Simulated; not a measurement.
# Zn6Ge3La2, PBE: a self-consistent calculation at fixed positions

Program: an electronic-structure code (development build), plane waves with its own PAW datasets. The cell is strained, with displaced atoms. It was generated, and needn't be a real material.

## Input

Lengths are in Å, energies in eV and positions fractional. Keys for the starting density, mixing and convergence are left out.

```yaml
crystal:
  lattice:
    - [7.594289, 0.03901, -0.110688]
    - [-3.763361, 6.73465, 0.010058]
    - [-0.059582, -0.028148, 4.148302]
  atoms:
    - { symbol: Zn, position: [0.18049, 0.0086, 0.979674] }
    - { symbol: Zn, position: [0.774549, 0.799624, 0.975026] }
    - { symbol: Zn, position: [0.020943, 0.237487, 0.06348] }
    - { symbol: Ge, position: [0.369162, 0.99993, 0.4757] }
    - { symbol: Ge, position: [0.636044, 0.625749, 0.502468] }
    - { symbol: Ge, position: [0.010323, 0.391761, 0.505231] }
    - { symbol: La, position: [0.322999, 0.668778, 0.991991] }
    - { symbol: La, position: [0.65608, 0.359388, 0.020024] }
    - { symbol: Zn, position: [0.722883, 0.003725, 0.510234] }
    - { symbol: Zn, position: [0.276205, 0.286607, 0.52663] }
    - { symbol: Zn, position: [0.973895, 0.698298, 0.460936] }
kpoints:
  mp_grid: { grid: [3, 3, 4], shift: [0.5, 0.5, 0.5] }
magnetization:
  spin_polarized: false
scf:
  occupations: { method: fermi_dirac }
  lower_state_search: "off"
hamiltonian:
  pseudopotentials: { kind: paw }
  xc: pbe
basis:
  ecutwfc: 420
```

## Result

- Free energy: -45302.9332 eV per cell, -4118.4485 eV per atom (its zero depends on the PAW datasets)
- Energy extrapolated to zero smearing: -45302.8999 eV per cell
- Valence electrons: 136
- k-points at the start of the run: 18
- Spin: not polarised

Electrons near each atom are the smooth valence density's integral over a sphere (radii in Å: Zn 1.40, Ge 1.40, La 1.40). The spheres may overlap, only waves up to 11 Å⁻¹ are summed, and the values aren't ionic charges.

| Atom | Electrons |
|---|---|
| Zn 1 | 11.37 |
| Zn 2 | 11.50 |
| Zn 3 | 11.53 |
| Ge 4 | 13.06 |
| Ge 5 | 13.31 |
| Ge 6 | 13.28 |
| La 7 | 8.27 |
| La 8 | 8.26 |
| Zn 9 | 11.19 |
| Zn 10 | 11.33 |
| Zn 11 | 11.36 |

Long-wave Fourier components of the smooth valence density, as its integral over the cell times exp(-iG·r), in electrons:

| h k l | d, Å | Re | Im |
|---|---|---|---|
| 0 1 0 | 6.753 | 4.26 | 0.30 |
| 1 0 0 | 6.646 | 11.4 | 0.11 |
| 1 -1 0 | 6.590 | 12.7 | 0.74 |
| 0 0 1 | 4.147 | -22.0 | -2.80 |
| 1 1 0 | 3.889 | -26.0 | -18.3 |
| 1 -2 0 | 3.856 | -16.3 | -14.6 |
| 2 -1 0 | 3.796 | -16.3 | 18.5 |
| 1 0 -1 | 3.569 | 6.37 | 1.83 |
| 0 1 -1 | 3.555 | 9.71 | -0.59 |
| 1 -1 -1 | 3.539 | 10.0 | -2.64 |
| 0 1 1 | 3.513 | 6.00 | 0.55 |
| 1 -1 1 | 3.481 | 8.38 | 5.41 |
| 1 0 1 | 3.469 | 6.34 | -5.70 |
| 0 2 0 | 3.377 | -4.40 | 1.40 |

This state isn't known to be the ground state.
